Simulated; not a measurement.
# P2DyIr2, PBE: a self-consistent calculation at fixed positions

Program: an electronic-structure code (development build), plane waves with its own PAW datasets. The cell is a known structure type with other elements put in, then strained and with its atoms displaced. It was generated, and needn't be a real material.

## Input

Lengths are in Å, energies in eV and positions fractional. Keys for the starting density, mixing and convergence are left out.

```yaml
crystal:
  lattice:
    - [-0.050684, 4.084378, -0.028076]
    - [4.08634, -0.050684, 0.046012]
    - [1.961481, 2.051229, -5.056389]
  atoms:
    - { symbol: P, position: [0.430499, 0.398146, 0.220806] }
    - { symbol: P, position: [0.657179, 0.617042, 0.751272] }
    - { symbol: Dy, position: [0.977842, 0.961591, 0.026877] }
    - { symbol: Ir, position: [0.778078, 0.219861, 0.523254] }
    - { symbol: Ir, position: [0.311783, 0.77096, 0.462144] }
kpoints:
  mp_grid: { grid: [5, 5, 4], shift: [0.0, 0.5, 0.5] }
magnetization:
  spin_polarized: false
scf:
  occupations: { method: fermi_dirac }
  lower_state_search: "off"
hamiltonian:
  pseudopotentials: { kind: paw }
  xc: pbe
basis:
  ecutwfc: 420
```

## Result

- Free energy: -35987.7776 eV per cell, -7197.5555 eV per atom (its zero depends on the PAW datasets)
- Energy extrapolated to zero smearing: -35987.3837 eV per cell
- Valence electrons: 64
- k-points at the start of the run: 50
- Spin: not polarised

Electrons near each atom are the smooth valence density's integral over a sphere (radii in Å: P 1.39, Dy 1.40, Ir 1.40). The spheres may overlap, only waves up to 11 Å⁻¹ are summed, and the values aren't ionic charges.

| Atom | Electrons |
|---|---|
| P 1 | 5.03 |
| P 2 | 5.06 |
| Dy 3 | 17.98 |
| Ir 4 | 16.17 |
| Ir 5 | 16.19 |

Long-wave Fourier components of the smooth valence density, as its integral over the cell times exp(-iG·r), in electrons:

| h k l | d, Å | Re | Im |
|---|---|---|---|
| 0 0 1 | 5.064 | -10.3 | -4.00 |
| 0 1 0 | 3.818 | 14.1 | 3.84 |
| 1 0 1 | 3.804 | 8.94 | 0.79 |
| 1 0 0 | 3.770 | 8.24 | 3.85 |
| 0 1 1 | 3.759 | 11.7 | 0.99 |
| 1 -1 0 | 2.924 | -2.90 | 3.96 |
| 1 1 1 | 2.853 | -3.60 | 5.75 |
| 0 1 -1 | 2.631 | 5.82 | 4.50 |
| 1 0 2 | 2.619 | 17.3 | -3.31 |
| 1 0 -1 | 2.585 | 16.7 | 1.34 |
| 0 1 2 | 2.574 | 8.87 | -1.35 |
| 1 -1 1 | 2.560 | 26.6 | -7.30 |
| 0 0 2 | 2.532 | 23.3 | -2.70 |
| 1 -1 -1 | 2.505 | 26.1 | -4.94 |

This state isn't known to be the ground state.
